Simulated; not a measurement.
# BCePd3, PBE: a self-consistent calculation at fixed positions

Program: an electronic-structure code (development build), plane waves with its own PAW datasets. The cell is a known structure type with other elements put in, then strained and with its atoms displaced. It was generated, and needn't be a real material.

## Input

Lengths are in Å, energies in eV and positions fractional. Keys for the starting density, mixing and convergence are left out.

```yaml
crystal:
  lattice:
    - [4.343432, -0.022853, 0.001489]
    - [-0.022853, 4.166138, 0.026653]
    - [0.001489, 0.026653, 4.2009]
  atoms:
    - { symbol: B, position: [0.503928, 0.50017, 0.505659] }
    - { symbol: Ce, position: [0.002073, 0.013351, 0.998484] }
    - { symbol: Pd, position: [0.02064, 0.501914, 0.48775] }
    - { symbol: Pd, position: [0.498693, 0.003217, 0.496581] }
    - { symbol: Pd, position: [0.477124, 0.484831, 0.000223] }
kpoints:
  mp_grid: { grid: [4, 4, 4], shift: [0.5, 0.5, 0.5] }
magnetization:
  spin_polarized: false
scf:
  occupations: { method: fermi_dirac }
  lower_state_search: "off"
hamiltonian:
  pseudopotentials: { kind: paw }
  xc: pbe
basis:
  ecutwfc: 420
```

## Result

- Free energy: -27652.1242 eV per cell, -5530.4248 eV per atom (its zero depends on the PAW datasets)
- Energy extrapolated to zero smearing: -27651.9841 eV per cell
- Valence electrons: 69
- k-points at the start of the run: 32
- Spin: not polarised

Electrons near each atom are the smooth valence density's integral over a sphere (radii in Å: B 1.15, Ce 1.40, Pd 1.40). The spheres may overlap, only waves up to 11 Å⁻¹ are summed, and the values aren't ionic charges.

| Atom | Electrons |
|---|---|
| B 1 | 3.26 |
| Ce 2 | 9.44 |
| Pd 3 | 17.58 |
| Pd 4 | 17.63 |
| Pd 5 | 17.63 |

Long-wave Fourier components of the smooth valence density, as its integral over the cell times exp(-iG·r), in electrons:

| h k l | d, Å | Re | Im |
|---|---|---|---|
| 1 0 0 | 4.343 | -9.19 | -4.12 |
| 0 0 1 | 4.201 | -9.13 | -1.28 |
| 0 1 0 | 4.166 | -9.13 | -2.07 |
| 1 -1 0 | 3.023 | -5.67 | 1.91 |
| 1 0 1 | 3.021 | -5.61 | -0.82 |
| 1 0 -1 | 3.018 | -5.37 | 0.47 |
| 1 1 0 | 2.990 | -5.99 | 4.06 |
| 0 1 1 | 2.977 | -5.72 | -0.75 |
| 0 1 -1 | 2.939 | -5.75 | -2.02 |
| 1 -1 -1 | 2.464 | 30.9 | -1.16 |
| 1 1 1 | 2.447 | 30.5 | 1.52 |
| 1 -1 1 | 2.443 | 30.7 | 0.83 |
| 1 1 -1 | 2.425 | 30.0 | -0.45 |
| 2 0 0 | 2.172 | 27.0 | 0.27 |

This state isn't known to be the ground state.
